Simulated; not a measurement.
# Ge4Ni2Co4, PBE: a self-consistent calculation at fixed positions

Program: an electronic-structure code (development build), plane waves with its own PAW datasets. The cell is a known structure type with other elements put in, then strained and with its atoms displaced. It was generated, and needn't be a real material.

## Input

Lengths are in Å, energies in eV and positions fractional. Keys for the starting density, mixing and convergence are left out.

```yaml
crystal:
  lattice:
    - [6.406932, -0.005287, 0.002535]
    - [-0.005287, 6.403778, -0.001557]
    - [0.001489, -0.000914, 3.76162]
  atoms:
    - { symbol: Ge, position: [0.138177, 0.647483, 0.455898] }
    - { symbol: Ge, position: [0.374924, 0.105493, 0.518785] }
    - { symbol: Ge, position: [0.86668, 0.361311, 0.475096] }
    - { symbol: Ge, position: [0.630653, 0.867938, 0.530585] }
    - { symbol: Ni, position: [0.023717, 0.005135, 0.488633] }
    - { symbol: Ni, position: [0.513231, 0.523402, 0.496379] }
    - { symbol: Co, position: [0.169213, 0.316193, 0.99418] }
    - { symbol: Co, position: [0.683478, 0.1733, 0.011579] }
    - { symbol: Co, position: [0.808358, 0.665766, 0.976759] }
    - { symbol: Co, position: [0.307287, 0.83246, 0.031709] }
kpoints:
  mp_grid: { grid: [3, 3, 5], shift: [0.0, 0.0, 0.5] }
magnetization:
  spin_polarized: false
scf:
  occupations: { method: fermi_dirac }
  lower_state_search: "off"
hamiltonian:
  pseudopotentials: { kind: paw }
  xc: pbe
basis:
  ecutwfc: 420
```

## Result

- Free energy: -49360.2763 eV per cell, -4936.0276 eV per atom (its zero depends on the PAW datasets)
- Energy extrapolated to zero smearing: -49360.0242 eV per cell
- Valence electrons: 160
- k-points at the start of the run: 23
- Spin: not polarised

Electrons near each atom are the smooth valence density's integral over a sphere (radii in Å: Ge 1.40, Ni 1.38, Co 1.39). The spheres may overlap, only waves up to 11 Å⁻¹ are summed, and the values aren't ionic charges.

| Atom | Electrons |
|---|---|
| Ge 1 | 13.09 |
| Ge 2 | 13.22 |
| Ge 3 | 13.08 |
| Ge 4 | 13.22 |
| Ni 5 | 17.56 |
| Ni 6 | 17.47 |
| Co 7 | 16.26 |
| Co 8 | 16.36 |
| Co 9 | 16.33 |
| Co 10 | 16.51 |

Long-wave Fourier components of the smooth valence density, as its integral over the cell times exp(-iG·r), in electrons:

| h k l | d, Å | Re | Im |
|---|---|---|---|
| 1 0 0 | 6.407 | 0.31 | -0.46 |
| 0 1 0 | 6.404 | 3.74 | 2.83 |
| 1 -1 0 | 4.533 | -3.34 | -2.20 |
| 1 1 0 | 4.526 | 1.39 | -11.7 |
| 0 0 1 | 3.762 | -17.0 | -3.97 |
| 1 0 1 | 3.245 | -2.36 | -2.09 |
| 0 1 -1 | 3.244 | -2.42 | -5.41 |
| 0 1 1 | 3.243 | -1.35 | -2.79 |
| 1 0 -1 | 3.243 | 6.82 | 4.78 |
| 2 0 0 | 3.204 | -11.2 | -9.83 |
| 0 2 0 | 3.202 | -4.72 | -5.71 |
| 1 -1 1 | 2.896 | -17.1 | 7.77 |
| 1 -1 -1 | 2.893 | -16.7 | -7.43 |
| 1 1 1 | 2.893 | -19.6 | -5.00 |

This state isn't known to be the ground state.
